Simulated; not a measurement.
# SnCl2, r2SCAN: a self-consistent calculation at fixed positions

Program: an electronic-structure code (development build), plane waves with its own PAW datasets. The cell is a crystal's, with a point defect. It was generated, and needn't be a real material.

## Input

Lengths are in Å, energies in eV and positions fractional. Keys for the starting density, mixing and convergence are left out.

```yaml
crystal:
  lattice:
    - [-0.052042, 3.436356, 3.451843]
    - [3.263474, -0.051563, 3.451364]
    - [3.282816, 3.455219, -0.070905]
  atoms:
    - { symbol: Sn, position: [0.057516, 0.025267, 0.962895] }
    - { symbol: Cl, position: [0.23913, 0.251214, 0.271232] }
    - { symbol: Cl, position: [0.641251, 0.769253, 0.800962] }
kpoints:
  mp_grid: { grid: [5, 5, 5], shift: [0.5, 0.0, 0.5] }
magnetization:
  spin_polarized: false
scf:
  occupations: { method: cold, width: 0.0819 }
  lower_state_search: "off"
hamiltonian:
  pseudopotentials: { kind: paw }
  xc: r2scan
basis:
  ecutwfc: 500
```

## Result

- Free energy: -8208.4352 eV per cell, -2736.1451 eV per atom (its zero depends on the PAW datasets)
- Energy extrapolated to zero smearing: -8208.4352 eV per cell
- Valence electrons: 28
- k-points at the start of the run: 63
- Spin: not polarised

Electrons near each atom are the smooth valence density's integral over a sphere (radii in Å: Sn 1.40, Cl 1.28). The spheres may overlap, only waves up to 11 Å⁻¹ are summed, and the values aren't ionic charges.

| Atom | Electrons |
|---|---|
| Sn 1 | 12.06 |
| Cl 2 | 6.24 |
| Cl 3 | 6.32 |

Long-wave Fourier components of the smooth valence density, as the integral over the cell of the density times exp(-iG·r), in electrons:

| h k l | d, Å | Re | Im |
|---|---|---|---|
| 0 0 1 | 3.985 | 10.4 | 1.96 |
| 1 0 0 | 3.959 | 6.44 | -4.36 |
| 0 1 0 | 3.954 | 10.2 | -1.60 |
| 1 1 1 | 3.878 | 10.8 | -2.52 |
| 1 1 0 | 3.486 | 0.07 | -7.02 |
| 1 0 1 | 3.471 | 0.77 | -2.38 |
| 0 1 1 | 3.299 | 1.14 | 2.92 |
| 0 1 -1 | 2.485 | 11.4 | -1.79 |
| 2 1 1 | 2.435 | 9.20 | -1.98 |
| 1 0 -1 | 2.422 | 9.11 | -1.10 |
| 1 -1 0 | 2.403 | 10.4 | 0.67 |
| 1 1 2 | 2.379 | 11.1 | -1.00 |
| 1 2 1 | 2.371 | 10.5 | -2.71 |
| 1 1 -1 | 2.113 | 3.19 | -4.47 |

This state isn't known to be the ground state.
